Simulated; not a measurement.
# La4Cs3, PBE: a self-consistent calculation at fixed positions

Program: an electronic-structure code (development build), plane waves with its own PAW datasets. The cell is a crystal's, with a point defect. It was generated, and needn't be a real material.

## Input

Lengths are in Å, energies in eV and positions fractional. Keys for the starting density, mixing and convergence are left out.

```yaml
crystal:
  lattice:
    - [4.296556, 4.388468, -4.14475]
    - [-4.097113, 4.158749, 4.114474]
    - [4.175227, 0.084583, 4.108005]
  atoms:
    - { symbol: La, position: [0.239414, 0.259745, 0.508956] }
    - { symbol: La, position: [0.756759, 0.748207, 0.505756] }
    - { symbol: La, position: [0.500588, 0.999929, 0.993528] }
    - { symbol: La, position: [0.99543, 0.495311, 0.995163] }
    - { symbol: Cs, position: [0.987385, 0.995736, 0.997771] }
    - { symbol: Cs, position: [0.50491, 0.500578, 0.010819] }
    - { symbol: Cs, position: [0.762323, 0.262038, 0.506773] }
kpoints:
  mp_grid: { grid: [3, 3, 3], shift: [0.5, 0.5, 0.5] }
magnetization:
  spin_polarized: false
scf:
  occupations: { method: gaussian, width: 0.064 }
  lower_state_search: "off"
hamiltonian:
  pseudopotentials: { kind: paw }
  xc: pbe
basis:
  ecutwfc: 420
```

## Result

- Free energy: -42005.1828 eV per cell, -6000.7404 eV per atom (its zero depends on the PAW datasets)
- Energy extrapolated to zero smearing: -42005.1718 eV per cell
- Valence electrons: 71
- k-points at the start of the run: 14
- Spin: not polarised

Electrons near each atom are the smooth valence density's integral over a sphere (radii in Å: La 1.40, Cs 1.40). The spheres may overlap, only waves up to 11 Å⁻¹ are summed, and the values aren't ionic charges.

| Atom | Electrons |
|---|---|
| La 1 | 8.22 |
| La 2 | 8.24 |
| La 3 | 8.21 |
| La 4 | 8.24 |
| Cs 5 | 6.75 |
| Cs 6 | 6.75 |
| Cs 7 | 6.75 |

Long-wave Fourier components of the smooth valence density, as its integral over the cell times exp(-iG·r), in electrons:

| h k l | d, Å | Re | Im |
|---|---|---|---|
| 1 0 0 | 7.041 | 1.52 | 8.19 |
| 0 1 0 | 6.790 | -1.18 | -7.00 |
| 1 -1 0 | 5.884 | 6.31 | 0.82 |
| 0 0 1 | 5.855 | 6.38 | 1.27 |
| 1 0 1 | 4.575 | -1.23 | -3.97 |
| 0 1 1 | 4.464 | 1.22 | 5.41 |
| 1 0 -1 | 4.432 | -1.01 | -4.63 |
| 0 1 -1 | 4.405 | 0.49 | 4.45 |
| 1 1 0 | 4.270 | -10.5 | -0.60 |
| 1 -1 1 | 4.183 | -10.1 | -0.64 |
| 1 -1 -1 | 4.119 | -9.75 | 0.03 |
| 2 -1 0 | 3.617 | 1.16 | -3.22 |
| 2 0 0 | 3.520 | 3.73 | 0.97 |
| 1 -2 0 | 3.514 | -0.98 | -3.67 |

This state isn't known to be the ground state.
